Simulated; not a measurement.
# TmNiSb, r2SCAN: a self-consistent calculation at fixed positions

Program: an electronic-structure code (development build), plane waves with its own PAW datasets. The cell is a slab in vacuum. It was generated, and needn't be a real material.

## Input

Lengths are in Å, energies in eV and positions fractional. Keys for the starting density, mixing and convergence are left out.

```yaml
crystal:
  lattice:
    - [4.450772, 0.0, 0.0]
    - [2.524142, 3.934482, 0.0]
    - [0.0, 0.0, 19.21028205]
  atoms:
    - { symbol: Tm, position: [0.702551, 0.684958, 0.55752862], spin: 2.0 }
    - { symbol: Ni, position: [0.425528, 0.434767, 0.50176048], spin: 2.0 }
    - { symbol: Sb, position: [0.999052, 0.076672, 0.44247138] }
kpoints:
  mp_grid: { grid: [5, 5, 1], shift: [0.5, 0.0, 0.0] }
magnetization:
  spin_polarized: true
scf:
  occupations: { method: fermi_dirac }
hamiltonian:
  pseudopotentials: { kind: paw }
  xc: r2scan
efield:
  axis: 3
  dipole_correction: true
  amplitude: 0.003
basis:
  ecutwfc: 500
```

## Result

- Free energy: -25266.2950 eV per cell, -8422.0983 eV per atom (its zero depends on the PAW datasets)
- Energy extrapolated to zero smearing: -25266.2193 eV per cell
- Valence electrons: 56
- k-points at the start of the run: 13
- Spin: collinear
- Total spin moment of the cell: about 1.6 μB

Electrons near each atom are the smooth valence density's integral over a sphere (radii in Å: Tm 1.40, Ni 1.38, Sb 1.40). The spheres may overlap, only waves up to 11 Å⁻¹ are summed, and the values aren't ionic charges. The spin moments are the program's own, from other spheres that don't overlap.

| Atom | Electrons | Spin moment, μB |
|---|---|---|
| Tm 1 | 20.81 | 1.51 |
| Ni 2 | 17.65 | 0.04 |
| Sb 3 | 13.03 | 0.00 |

Long-wave Fourier components of the smooth valence density, as its integral over the cell times exp(-iG·r), in electrons:

| h k l | d, Å | Re | Im |
|---|---|---|---|
| 0 0 1 | 19.210 | -52.9 | 2.94 |
| 0 0 2 | 9.605 | 44.5 | -5.46 |
| 0 0 3 | 6.403 | -32.8 | 7.27 |
| 0 0 4 | 4.803 | 20.1 | -8.17 |
| 1 1 0 | 3.997 | 5.86 | -4.82 |
| 0 1 0 | 3.934 | -11.6 | 5.32 |
| 1 1 1 | 3.913 | -3.90 | -4.24 |
| 1 1 -1 | 3.913 | -8.16 | 11.7 |
| 0 1 1 | 3.854 | 4.33 | -10.5 |
| 0 1 -1 | 3.854 | 19.0 | 1.37 |
| 0 0 5 | 3.842 | -8.54 | 8.05 |
| 1 0 0 | 3.746 | -8.11 | 10.0 |
| 1 1 2 | 3.690 | 2.58 | 13.8 |
| 1 1 -2 | 3.690 | 10.5 | -15.1 |

This state isn't known to be the ground state. An open f shell has many self-consistent states, and a run often ends in a higher one.
